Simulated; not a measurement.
# Pt10P6, PBEsol: a self-consistent calculation at fixed positions

Program: an electronic-structure code (development build), plane waves with its own PAW datasets. The cell is a known structure type with other elements put in, then strained and with its atoms displaced. It was generated, and needn't be a real material.

## Input

Lengths are in Å, energies in eV and positions fractional. Keys for the starting density, mixing and convergence are left out.

```yaml
crystal:
  lattice:
    - [3.722423, 6.66101, 0.166055]
    - [-3.841328, 6.72966, 0.033199]
    - [0.100672, 0.087171, 5.811779]
  atoms:
    - { symbol: Pt, position: [0.343924, 0.308401, 0.017452] }
    - { symbol: Pt, position: [0.654002, 0.672776, 0.480129] }
    - { symbol: Pt, position: [0.654944, 0.654844, 6.9e-05] }
    - { symbol: Pt, position: [0.31373, 0.345391, 0.52207] }
    - { symbol: P, position: [0.628547, 0.37257, 0.218212] }
    - { symbol: P, position: [0.623929, 0.011167, 0.745917] }
    - { symbol: P, position: [0.983172, 0.622945, 0.250411] }
    - { symbol: P, position: [0.38694, 0.599216, 0.730173] }
    - { symbol: P, position: [0.414156, 0.994685, 0.214799] }
    - { symbol: P, position: [0.990431, 0.404153, 0.73606] }
    - { symbol: Pt, position: [0.28464, 0.737173, 0.270537] }
    - { symbol: Pt, position: [0.229896, 0.014757, 0.761789] }
    - { symbol: Pt, position: [0.027431, 0.235072, 0.275375] }
    - { symbol: Pt, position: [0.77459, 0.227495, 0.722961] }
    - { symbol: Pt, position: [0.770315, 0.003066, 0.278425] }
    - { symbol: Pt, position: [0.041038, 0.738622, 0.769668] }
kpoints:
  mp_grid: { grid: [3, 3, 3], shift: [0.0, 0.5, 0.5] }
magnetization:
  spin_polarized: false
scf:
  occupations: { method: fermi_dirac, width: 0.012 }
  lower_state_search: "off"
hamiltonian:
  pseudopotentials: { kind: paw }
  xc: pbesol
basis:
  ecutwfc: 420
```

## Result

- Free energy: -128272.2120 eV per cell, -8017.0133 eV per atom (its zero depends on the PAW datasets)
- Energy extrapolated to zero smearing: -128272.2088 eV per cell
- Valence electrons: 210
- k-points at the start of the run: 14
- Spin: not polarised

Electrons near each atom are the smooth valence density's integral over a sphere (radii in Å: Pt 1.40, P 1.39). The spheres may overlap, only waves up to 11 Å⁻¹ are summed, and the values aren't ionic charges.

| Atom | Electrons |
|---|---|
| Pt 1 | 16.83 |
| Pt 2 | 16.80 |
| Pt 3 | 16.83 |
| Pt 4 | 16.82 |
| P 5 | 4.27 |
| P 6 | 4.21 |
| P 7 | 4.20 |
| P 8 | 4.45 |
| P 9 | 4.38 |
| P 10 | 4.30 |
| Pt 11 | 16.68 |
| Pt 12 | 16.64 |
| Pt 13 | 16.68 |
| Pt 14 | 16.72 |
| Pt 15 | 16.73 |
| Pt 16 | 16.79 |

Long-wave Fourier components of the smooth valence density, as its integral over the cell times exp(-iG·r), in electrons:

| h k l | d, Å | Re | Im |
|---|---|---|---|
| 1 1 0 | 6.692 | 1.07 | -4.19 |
| 0 1 0 | 6.636 | -2.08 | -2.59 |
| 1 0 0 | 6.530 | -2.91 | -6.60 |
| 0 0 1 | 5.807 | -5.96 | -1.18 |
| 1 1 1 | 4.454 | -7.23 | 2.74 |
| 1 0 1 | 4.440 | 0.15 | 3.68 |
| 0 1 -1 | 4.405 | -2.76 | 1.09 |
| 0 1 1 | 4.336 | 3.00 | 2.27 |
| 1 1 -1 | 4.322 | 0.67 | -3.90 |
| 1 0 -1 | 4.245 | -7.83 | -8.57 |
| 1 2 0 | 3.874 | 22.8 | 6.94 |
| 2 1 0 | 3.811 | 19.5 | 7.57 |
| 1 -1 0 | 3.780 | 22.4 | 8.96 |
| 2 2 0 | 3.346 | -41.3 | 1.37 |

This state isn't known to be the ground state.
